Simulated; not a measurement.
# OsF6Na, PBEsol with spin-orbit coupling: a self-consistent calculation at fixed positions

Program: an electronic-structure code (development build), plane waves with its own PAW datasets. The cell is a known structure type with other elements put in, then strained and with its atoms displaced. It was generated, and needn't be a real material.

## Input

Lengths are in Å, energies in eV and positions fractional. Keys for the starting density, mixing and convergence are left out.

```yaml
crystal:
  lattice:
    - [4.721042, 0.02393, -0.011639]
    - [-0.566327, 4.662202, -0.024235]
    - [-0.604889, -0.69479, 4.722179]
  atoms:
    - { symbol: Os, position: [0.003636, 0.981037, 0.974918] }
    - { symbol: F, position: [0.748223, 0.828119, 0.148838] }
    - { symbol: F, position: [0.058764, 0.719419, 0.769023] }
    - { symbol: F, position: [0.76869, 0.075902, 0.660348] }
    - { symbol: F, position: [0.301179, 0.206068, 0.930433] }
    - { symbol: F, position: [0.902282, 0.270062, 0.174246] }
    - { symbol: F, position: [0.252314, 0.89414, 0.294322] }
    - { symbol: Na, position: [0.489267, 0.507464, 0.508094] }
kpoints:
  mp_grid: { grid: [4, 4, 4], shift: [0.0, 0.0, 0.5] }
magnetization:
  noncollinear: true
  spin_orbit: true
scf:
  occupations: { method: fermi_dirac, width: 0.027 }
hamiltonian:
  pseudopotentials: { kind: paw_fr }
  xc: pbesol
basis:
  ecutwfc: 420
```

## Result

- Free energy: -17551.7272 eV per cell, -2193.9659 eV per atom (its zero depends on the PAW datasets)
- Energy extrapolated to zero smearing: -17551.7136 eV per cell
- Valence electrons: 67
- k-points at the start of the run: 32
- Spin: spinor wavefunctions, with every site's spin moment under 0.01 μB

Electrons near each atom are the smooth valence density's integral over a sphere (radii in Å: Os 1.40, F 0.96, Na 1.40). The spheres may overlap, only waves up to 11 Å⁻¹ are summed, and the values aren't ionic charges.

| Atom | Electrons |
|---|---|
| Os 1 | 18.77 |
| F 2 | 6.91 |
| F 3 | 7.17 |
| F 4 | 6.75 |
| F 5 | 6.90 |
| F 6 | 6.92 |
| F 7 | 6.74 |
| Na 8 | 8.09 |

Long-wave Fourier components of the smooth valence density, as its integral over the cell times exp(-iG·r), in electrons:

| h k l | d, Å | Re | Im |
|---|---|---|---|
| 0 0 1 | 4.717 | 12.4 | -0.39 |
| 1 0 0 | 4.639 | 14.0 | 0.91 |
| 0 1 0 | 4.612 | 17.8 | 2.11 |
| 1 0 -1 | 3.580 | 16.3 | -3.83 |
| 0 1 -1 | 3.578 | 14.2 | -1.97 |
| 1 -1 0 | 3.517 | 14.1 | -0.74 |
| 1 0 1 | 3.089 | 17.9 | 0.67 |
| 0 1 1 | 3.075 | 15.5 | -3.43 |
| 1 1 0 | 3.070 | 15.3 | 4.52 |
| 1 1 -1 | 2.842 | 8.36 | -1.69 |
| 1 -1 1 | 2.824 | 11.4 | -1.52 |
| 1 -1 -1 | 2.814 | 5.28 | -5.16 |
| 1 1 1 | 2.368 | -20.6 | 0.70 |
| 0 0 2 | 2.358 | 0.84 | -3.82 |

A later search on this cell and these settings reached a state 26 meV per atom lower, so the state above isn't the ground state.
